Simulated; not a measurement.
# SiH4, r2SCAN: a self-consistent calculation at fixed positions

Program: an electronic-structure code (development build), plane waves with its own PAW datasets. The system is an isolated atom, molecule or cluster in a periodic box.

## Input

Lengths are in Å, energies in eV and positions fractional. Keys for the starting density, mixing and convergence are left out.

```yaml
crystal:
  lattice:
    - [12.157723, 0.0, 0.0]
    - [0.0, 12.330303, 0.0]
    - [0.0, 0.0, 12.370136]
  atoms:
    - { symbol: Si, position: [0.483256879, 0.526574146, 0.492908027] }
    - { symbol: H, position: [0.446513664, 0.54712541, 0.589609382] }
    - { symbol: H, position: [0.472854899, 0.41171638, 0.460598844] }
    - { symbol: H, position: [0.58243925, 0.559834143, 0.466374802] }
    - { symbol: H, position: [0.41756075, 0.58828362, 0.410390618] }
kpoints:
  mp_grid: { grid: [1, 1, 1], shift: [0.0, 0.0, 0.0] }
magnetization:
  spin_polarized: false
scf:
  occupations: { method: fermi_dirac }
  lower_state_search: "off"
hamiltonian:
  pseudopotentials: { kind: paw }
  xc: r2scan
basis:
  ecutwfc: 500
```

## Result

- Free energy: -701.9834 eV per cell, -140.3967 eV per atom (its zero depends on the PAW datasets)
- Energy extrapolated to zero smearing: -701.9834 eV per cell
- Valence electrons: 8
- k-points at the start of the run: 1
- Spin: not polarised

Electrons near each atom are the smooth valence density's integral over a sphere (radii in Å: Si 1.40, H 0.66). The spheres may overlap, only waves up to 11 Å⁻¹ are summed, and the values aren't ionic charges.

| Atom | Electrons |
|---|---|
| Si 1 | 4.39 |
| H 2 | 0.85 |
| H 3 | 0.73 |
| H 4 | 0.84 |
| H 5 | 0.72 |

Long-wave Fourier components of the smooth valence density, as its integral over the cell times exp(-iG·r), in electrons:

| h k l | d, Å | Re | Im |
|---|---|---|---|
| 0 0 1 | 12.370 | -7.26 | -0.67 |
| 0 1 0 | 12.330 | -7.15 | 1.26 |
| 1 0 0 | 12.158 | -7.25 | -0.90 |
| 0 1 1 | 8.733 | 6.61 | -0.56 |
| 0 1 -1 | 8.733 | 6.39 | -1.61 |
| 1 0 1 | 8.671 | 6.53 | 1.29 |
| 1 0 -1 | 8.671 | 6.64 | 0.17 |
| 1 1 0 | 8.657 | 6.64 | -0.30 |
| 1 -1 0 | 8.657 | 6.34 | 1.84 |
| 1 1 1 | 7.093 | -6.04 | -0.18 |
| 1 1 -1 | 7.093 | -5.94 | 0.77 |
| 1 -1 1 | 7.093 | -5.72 | -1.95 |
| 1 -1 -1 | 7.093 | -5.89 | -1.14 |
| 0 0 2 | 6.185 | 5.36 | 1.17 |

This state isn't known to be the ground state.
